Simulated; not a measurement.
# Gd2Zn6Ge3, r2SCAN: a self-consistent calculation at fixed positions

Program: an electronic-structure code (development build), plane waves with its own PAW datasets. The cell is strained, with displaced atoms. It was generated, and needn't be a real material.

## Input

Lengths are in Å, energies in eV and positions fractional. Keys for the starting density, mixing and convergence are left out.

```yaml
crystal:
  lattice:
    - [3.654898, 6.700804, -0.119831]
    - [-3.768716, 6.766517, 0.040517]
    - [-0.085084, -0.024298, 4.139783]
  atoms:
    - { symbol: Gd, position: [0.337349, 0.294208, 0.994907] }
    - { symbol: Gd, position: [0.668943, 0.660275, 0.000114] }
    - { symbol: Zn, position: [0.746257, 0.26054, 0.47604] }
    - { symbol: Zn, position: [0.278141, 0.027464, 0.508374] }
    - { symbol: Zn, position: [0.004665, 0.727864, 0.50938] }
    - { symbol: Ge, position: [0.340822, 0.665371, 0.452586] }
    - { symbol: Ge, position: [0.642785, 0.985882, 0.473888] }
    - { symbol: Ge, position: [0.017824, 0.349657, 0.601706] }
    - { symbol: Zn, position: [0.164052, 0.830336, 0.975356] }
    - { symbol: Zn, position: [0.826183, 0.999513, 0.015154] }
    - { symbol: Zn, position: [0.007133, 0.227472, 0.00206] }
kpoints:
  mp_grid: { grid: [3, 3, 4], shift: [0.0, 0.0, 0.0] }
magnetization:
  spin_polarized: false
scf:
  occupations: { method: gaussian, width: 0.0232 }
  lower_state_search: standard
hamiltonian:
  pseudopotentials: { kind: paw }
  xc: r2scan
basis:
  ecutwfc: 500
```

## Result

- Free energy: -51540.1801 eV per cell, -4685.4709 eV per atom (its zero depends on the PAW datasets)
- Energy extrapolated to zero smearing: -51540.1792 eV per cell
- Valence electrons: 150
- k-points at the start of the run: 19
- Spin: not polarised

Electrons near each atom are the smooth valence density's integral over a sphere (radii in Å: Gd 1.40, Zn 1.40, Ge 1.40). The spheres may overlap, only waves up to 11 Å⁻¹ are summed, and the values aren't ionic charges.

| Atom | Electrons |
|---|---|
| Gd 1 | 15.90 |
| Gd 2 | 15.80 |
| Zn 3 | 11.21 |
| Zn 4 | 11.46 |
| Zn 5 | 11.40 |
| Ge 6 | 13.16 |
| Ge 7 | 13.22 |
| Ge 8 | 13.75 |
| Zn 9 | 11.67 |
| Zn 10 | 11.62 |
| Zn 11 | 12.03 |

Long-wave Fourier components of the smooth valence density, as its integral over the cell times exp(-iG·r), in electrons:

| h k l | d, Å | Re | Im |
|---|---|---|---|
| 1 1 0 | 6.732 | 0.28 | -3.63 |
| 0 1 0 | 6.546 | 12.5 | -3.22 |
| 1 0 0 | 6.449 | 12.5 | -2.21 |
| 0 0 1 | 4.137 | -4.84 | 2.10 |
| 1 2 0 | 3.870 | -7.57 | 29.2 |
| 2 1 0 | 3.810 | 0.16 | -10.5 |
| 1 -1 0 | 3.709 | -1.62 | 14.1 |
| 1 0 -1 | 3.551 | -1.34 | -7.93 |
| 0 1 1 | 3.548 | 3.02 | -7.48 |
| 1 1 -1 | 3.544 | -7.70 | 3.66 |
| 1 1 1 | 3.505 | 4.33 | -10.4 |
| 0 1 -1 | 3.449 | -7.19 | -0.03 |
| 1 0 1 | 3.416 | 5.95 | 11.1 |
| 2 2 0 | 3.366 | -9.98 | 6.64 |

This state isn't known to be the ground state.
